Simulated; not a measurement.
# I2Cs2Cl4, Hartree-Fock: a self-consistent calculation at fixed positions

Program: an electronic-structure code (development build), plane waves with its own PAW datasets. The cell is strained, with displaced atoms. It was generated, and needn't be a real material.

## Input

Lengths are in Å, energies in eV and positions fractional. Keys for the starting density, mixing and convergence are left out.

```yaml
crystal:
  lattice:
    - [9.254513, -5.189324, -0.02544]
    - [1.864865, 5.24137, -0.016163]
    - [1.827403, 1.300957, 5.074407]
  atoms:
    - { symbol: I, position: [0.26194, 0.715072, 0.487539] }
    - { symbol: I, position: [0.786471, 0.298389, 0.467312] }
    - { symbol: Cs, position: [0.970126, 0.005913, 0.984955] }
    - { symbol: Cs, position: [0.549341, 0.548954, 0.065652] }
    - { symbol: Cl, position: [0.175052, 0.462707, 0.311947] }
    - { symbol: Cl, position: [0.621398, 0.99929, 0.278357] }
    - { symbol: Cl, position: [0.353373, 0.074438, 0.676423] }
    - { symbol: Cl, position: [0.882544, 0.574974, 0.725372] }
kpoints:
  mp_grid: { grid: [1, 2, 2], shift: [0, 0, 0] }
magnetization:
  spin_polarized: false
scf:
  occupations: { method: cold, width: 0.0914 }
hamiltonian:
  pseudopotentials: { kind: paw }
  xc: hf
basis:
  ecutwfc: 420
```

## Result

The hybrid ran on the mesh above. Its free energy and density were then corrected to a 2×4×4 mesh, by adding the change that a PBE run showed between the two meshes.

- Free energy: -30378.8042 eV per cell, -3797.3505 eV per atom (its zero depends on the PAW datasets)
- Valence electrons: 80
- k-points at the start of the run: 4
- Spin: not polarised

Electrons near each atom are the smooth valence density's integral over a sphere (radii in Å: I 1.40, Cs 1.40, Cl 1.28). The spheres may overlap, only waves up to 11 Å⁻¹ are summed, and the values aren't ionic charges.

| Atom | Electrons |
|---|---|
| I 1 | 15.23 |
| I 2 | 14.82 |
| Cs 3 | 6.67 |
| Cs 4 | 6.68 |
| Cl 5 | 6.47 |
| Cl 6 | 6.22 |
| Cl 7 | 6.28 |
| Cl 8 | 6.23 |

Long-wave Fourier components of the smooth valence density, as its integral over the cell times exp(-iG·r), in electrons:

| h k l | d, Å | Re | Im |
|---|---|---|---|
| 1 0 0 | 10.146 | 1.59 | 1.16 |
| 0 1 0 | 5.099 | -6.45 | 0.63 |
| 0 0 1 | 5.083 | -22.5 | -5.62 |
| 1 -1 0 | 5.073 | -23.7 | 2.63 |
| 2 0 0 | 5.073 | -19.8 | 7.78 |
| 1 0 1 | 5.063 | 1.11 | 10.8 |
| 0 1 1 | 4.528 | 4.72 | 4.49 |
| 1 1 0 | 4.170 | 15.8 | -2.96 |
| 1 0 -1 | 4.159 | -2.48 | 1.09 |
| 1 1 1 | 4.138 | -2.49 | -4.81 |
| 1 -1 -1 | 4.132 | 18.1 | -5.14 |
| 2 -1 0 | 4.128 | 4.64 | 0.22 |
| 2 0 1 | 4.126 | 15.1 | -4.77 |
| 3 0 0 | 3.382 | -3.47 | 12.7 |

This state isn't known to be the ground state.
